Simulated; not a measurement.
# Se4Ti2Na2, a composed functional: a self-consistent calculation at fixed positions

Program: an electronic-structure code (development build), plane waves with its own PAW datasets. The cell is a known structure type with other elements put in, then strained and with its atoms displaced. It was generated, and needn't be a real material.

## Input

Lengths are in Å, energies in eV and positions fractional. Keys for the starting density, mixing and convergence are left out.

```yaml
crystal:
  lattice:
    - [1.718053, 3.17602, 0.059348]
    - [-1.698423, 3.164686, 0.03239]
    - [0.119173, 0.234137, 15.471376]
  atoms:
    - { symbol: Se, position: [0.294384, 0.310383, 0.145076] }
    - { symbol: Se, position: [0.658245, 0.685652, 0.635174] }
    - { symbol: Se, position: [0.354802, 0.34786, 0.361498] }
    - { symbol: Se, position: [0.738376, 0.669693, 0.861841] }
    - { symbol: Ti, position: [0.976198, 0.033624, 0.252633] }
    - { symbol: Ti, position: [0.989608, 0.035775, 0.749932] }
    - { symbol: Na, position: [0.978501, 0.040669, 0.99875] }
    - { symbol: Na, position: [0.967786, 0.016928, 0.501232] }
kpoints:
  mp_grid: { grid: [4, 4, 1], shift: [0, 0, 0] }
magnetization:
  spin_polarized: false
scf:
  occupations: { method: fermi_dirac }
hamiltonian:
  pseudopotentials: { kind: paw }
  xc: { preset: r2scan0, exx: 0.224 }
basis:
  ecutwfc: 500
```

## Result

The hybrid ran on the mesh above. Its free energy and density were then corrected to a 6×6×2 mesh, by adding the change that an r2SCAN run showed between the two meshes.

- Free energy: -29902.3269 eV per cell, -3737.7909 eV per atom (its zero depends on the PAW datasets)
- Valence electrons: 106
- k-points at the start of the run: 10
- Spin: not polarised

Electrons near each atom are the smooth valence density's integral over a sphere (radii in Å: Se 1.40, Ti 1.40, Na 1.40). The spheres may overlap, only waves up to 11 Å⁻¹ are summed, and the values aren't ionic charges.

| Atom | Electrons |
|---|---|
| Se 1 | 15.16 |
| Se 2 | 15.13 |
| Se 3 | 15.17 |
| Se 4 | 15.15 |
| Ti 5 | 10.75 |
| Ti 6 | 10.63 |
| Na 7 | 8.27 |
| Na 8 | 8.29 |

Long-wave Fourier components of the smooth valence density, as its integral over the cell times exp(-iG·r), in electrons:

| h k l | d, Å | Re | Im |
|---|---|---|---|
| 0 0 1 | 15.465 | -0.94 | -0.50 |
| 0 0 2 | 7.732 | -15.7 | 0.53 |
| 0 0 3 | 5.155 | -0.71 | 2.75 |
| 0 0 4 | 3.866 | -15.6 | 0.45 |
| 1 1 0 | 3.169 | 0.40 | 0.34 |
| 1 1 1 | 3.123 | 20.6 | -4.28 |
| 0 0 5 | 3.093 | 2.55 | 1.63 |
| 1 1 -1 | 3.087 | -31.3 | 0.32 |
| 1 0 0 | 3.015 | 11.0 | 4.71 |
| 0 1 0 | 3.000 | 7.19 | -4.98 |
| 1 0 1 | 2.975 | -23.5 | 2.22 |
| 1 1 2 | 2.963 | -2.93 | 2.57 |
| 0 1 1 | 2.945 | -28.5 | -1.03 |
| 0 1 -1 | 2.945 | 29.9 | -2.68 |

This state isn't known to be the ground state.
